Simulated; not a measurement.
# Zr2I6, PBEsol with spin-orbit coupling: a self-consistent calculation at fixed positions

Program: an electronic-structure code (development build), plane waves with its own PAW datasets. The cell matches entry 5910008 of the Crystallography Open Database, at 0.988 times its volume per atom.

## Input

Lengths are in Å, energies in eV and positions fractional. Keys for the starting density, mixing and convergence are left out.

```yaml
crystal:
  lattice:
    - [3.610844, 6.254161, 0.0]
    - [-3.610844, 6.254161, 0.0]
    - [0.0, 0.0, 6.61407]
  atoms:
    - { symbol: Zr, position: [0.0, 0.0, 0.0] }
    - { symbol: Zr, position: [0.0, 0.0, 0.5] }
    - { symbol: I, position: [0.325, 0.675, 0.25] }
    - { symbol: I, position: [0.325, 0.0, 0.75] }
    - { symbol: I, position: [0.0, 0.325, 0.25] }
    - { symbol: I, position: [0.675, 0.325, 0.75] }
    - { symbol: I, position: [0.675, 0.0, 0.25] }
    - { symbol: I, position: [0.0, 0.675, 0.75] }
kpoints:
  mp_grid: { grid: [3, 3, 3], shift: [0.0, 0.0, 0.0] }
magnetization:
  noncollinear: true
  spin_orbit: true
scf:
  occupations: { method: fermi_dirac }
hamiltonian:
  pseudopotentials: { kind: paw_fr }
  xc: pbesol
total_charge: 1
basis:
  ecutwfc: 420
```

## Result

- Free energy: -52885.6889 eV per cell, -6610.7111 eV per atom (its zero depends on the PAW datasets)
- Energy extrapolated to zero smearing: -52885.6520 eV per cell
- Valence electrons: 125
- k-points at the start of the run: 6
- Spin: spinor wavefunctions, with every site's spin moment under 0.01 μB

Electrons near each atom are the smooth valence density's integral over a sphere (radii in Å: Zr 1.40, I 1.40). The spheres may overlap, only waves up to 11 Å⁻¹ are summed, and the values aren't ionic charges.

| Atom | Electrons |
|---|---|
| Zr 1 | 9.92 |
| Zr 2 | 9.92 |
| I 3 | 15.08 |
| I 4 | 15.08 |
| I 5 | 15.08 |
| I 6 | 15.08 |
| I 7 | 15.08 |
| I 8 | 15.08 |

Long-wave Fourier components of the smooth valence density, as its integral over the cell times exp(-iG·r), in electrons:

| h k l | d, Å | Re | Im |
|---|---|---|---|
| 1 1 0 | 6.254 | 22.3 | 0.00 |
| 0 1 0 | 6.254 | 22.3 | 0.00 |
| 1 0 0 | 6.254 | 22.3 | 0.00 |
| 1 2 0 | 3.611 | -20.6 | 0.00 |
| 2 1 0 | 3.611 | -20.6 | 0.00 |
| 1 -1 0 | 3.611 | -20.6 | 0.00 |
| 0 0 2 | 3.307 | -52.8 | 0.00 |
| 1 2 1 | 3.169 | 54.7 | 0.00 |
| 1 2 -1 | 3.169 | -54.7 | 0.00 |
| 2 1 1 | 3.169 | -54.7 | 0.00 |
| 2 1 -1 | 3.169 | 54.7 | 0.00 |
| 1 -1 1 | 3.169 | 54.7 | 0.00 |
| 1 -1 -1 | 3.169 | -54.7 | 0.00 |
| 2 2 0 | 3.127 | 8.31 | 0.00 |

This state isn't known to be the ground state.
